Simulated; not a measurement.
# C4N2POH11, r2SCAN: a self-consistent calculation at fixed positions

Program: an electronic-structure code (development build), plane waves with its own PAW datasets. The system is an isolated atom, molecule or cluster in a periodic box.

## Input

Lengths are in Å, energies in eV and positions fractional. Keys for the starting density, mixing and convergence are left out.

```yaml
crystal:
  lattice:
    - [14.592834, 0.0, 0.0]
    - [0.0, 12.563972, 0.0]
    - [0.0, 0.0, 12.571334]
  atoms:
    - { symbol: C, position: [0.661796021, 0.488518631, 0.405356293] }
    - { symbol: "N", position: [0.582229643, 0.560132881, 0.432071063] }
    - { symbol: "N", position: [0.534007281, 0.508168597, 0.509173318] }
    - { symbol: C, position: [0.473685939, 0.421744811, 0.452731602] }
    - { symbol: C, position: [0.389851987, 0.402672566, 0.520886039] }
    - { symbol: C, position: [0.358159109, 0.503443269, 0.570692992] }
    - { symbol: P, position: [0.451074868, 0.599255871, 0.560250184] }
    - { symbol: O, position: [0.417456887, 0.654828223, 0.440895345] }
    - { symbol: H, position: [0.701329383, 0.478566273, 0.472796547] }
    - { symbol: H, position: [0.702817953, 0.527938714, 0.344969625] }
    - { symbol: H, position: [0.639713646, 0.409204845, 0.377396982] }
    - { symbol: H, position: [0.547061103, 0.564190974, 0.359806919] }
    - { symbol: H, position: [0.515062391, 0.350792836, 0.448154808] }
    - { symbol: H, position: [0.453094303, 0.450156552, 0.376390272] }
    - { symbol: H, position: [0.406463092, 0.345171777, 0.580831992] }
    - { symbol: H, position: [0.334387739, 0.36995443, 0.472745983] }
    - { symbol: H, position: [0.297182047, 0.535072208, 0.530022226] }
    - { symbol: H, position: [0.343542364, 0.49187825, 0.655030375] }
    - { symbol: H, position: [0.388747372, 0.6063741, 0.397344523] }
kpoints:
  mp_grid: { grid: [1, 1, 1], shift: [0.0, 0.0, 0.0] }
magnetization:
  spin_polarized: false
scf:
  occupations: { method: gaussian, width: 0.0125 }
  lower_state_search: "off"
hamiltonian:
  pseudopotentials: { kind: paw }
  xc: r2scan
basis:
  ecutwfc: 500
```

## Result

- Free energy: -3279.0872 eV per cell, -172.5835 eV per atom (its zero depends on the PAW datasets)
- Energy extrapolated to zero smearing: -3279.0872 eV per cell
- Valence electrons: 48
- k-points at the start of the run: 1
- Spin: not polarised

Electrons near each atom are the smooth valence density's integral over a sphere (radii in Å: C 1.06, N 1.02, P 1.39, O 0.95, H 0.66). The spheres may overlap, only waves up to 11 Å⁻¹ are summed, and the values aren't ionic charges.

| Atom | Electrons |
|---|---|
| C 1 | 4.70 |
| N 2 | 5.58 |
| N 3 | 5.46 |
| C 4 | 4.66 |
| C 5 | 4.78 |
| C 6 | 4.66 |
| P 7 | 5.69 |
| O 8 | 5.96 |
| H 9 | 0.96 |
| H 10 | 0.89 |
| H 11 | 0.88 |
| H 12 | 0.94 |
| H 13 | 0.90 |
| H 14 | 0.93 |
| H 15 | 0.91 |
| H 16 | 0.89 |
| H 17 | 0.86 |
| H 18 | 0.88 |
| H 19 | 1.19 |

Long-wave Fourier components of the smooth valence density, as its integral over the cell times exp(-iG·r), in electrons:

| h k l | d, Å | Re | Im |
|---|---|---|---|
| 1 0 0 | 14.593 | -37.2 | -4.68 |
| 0 0 1 | 12.571 | -42.0 | -5.84 |
| 0 1 0 | 12.564 | -39.8 | 3.73 |
| 1 0 1 | 9.524 | 38.5 | 9.19 |
| 1 0 -1 | 9.524 | 27.3 | 0.35 |
| 1 1 0 | 9.521 | 30.9 | -1.43 |
| 1 -1 0 | 9.521 | 29.7 | 5.77 |
| 0 1 1 | 8.887 | 36.0 | 1.52 |
| 0 1 -1 | 8.887 | 33.4 | -7.74 |
| 1 1 1 | 7.590 | -33.8 | -3.60 |
| 1 1 -1 | 7.590 | -20.6 | 4.81 |
| 1 -1 1 | 7.590 | -30.9 | -8.14 |
| 1 -1 -1 | 7.590 | -21.8 | -2.82 |
| 2 0 0 | 7.296 | 14.4 | 8.07 |

This state isn't known to be the ground state.
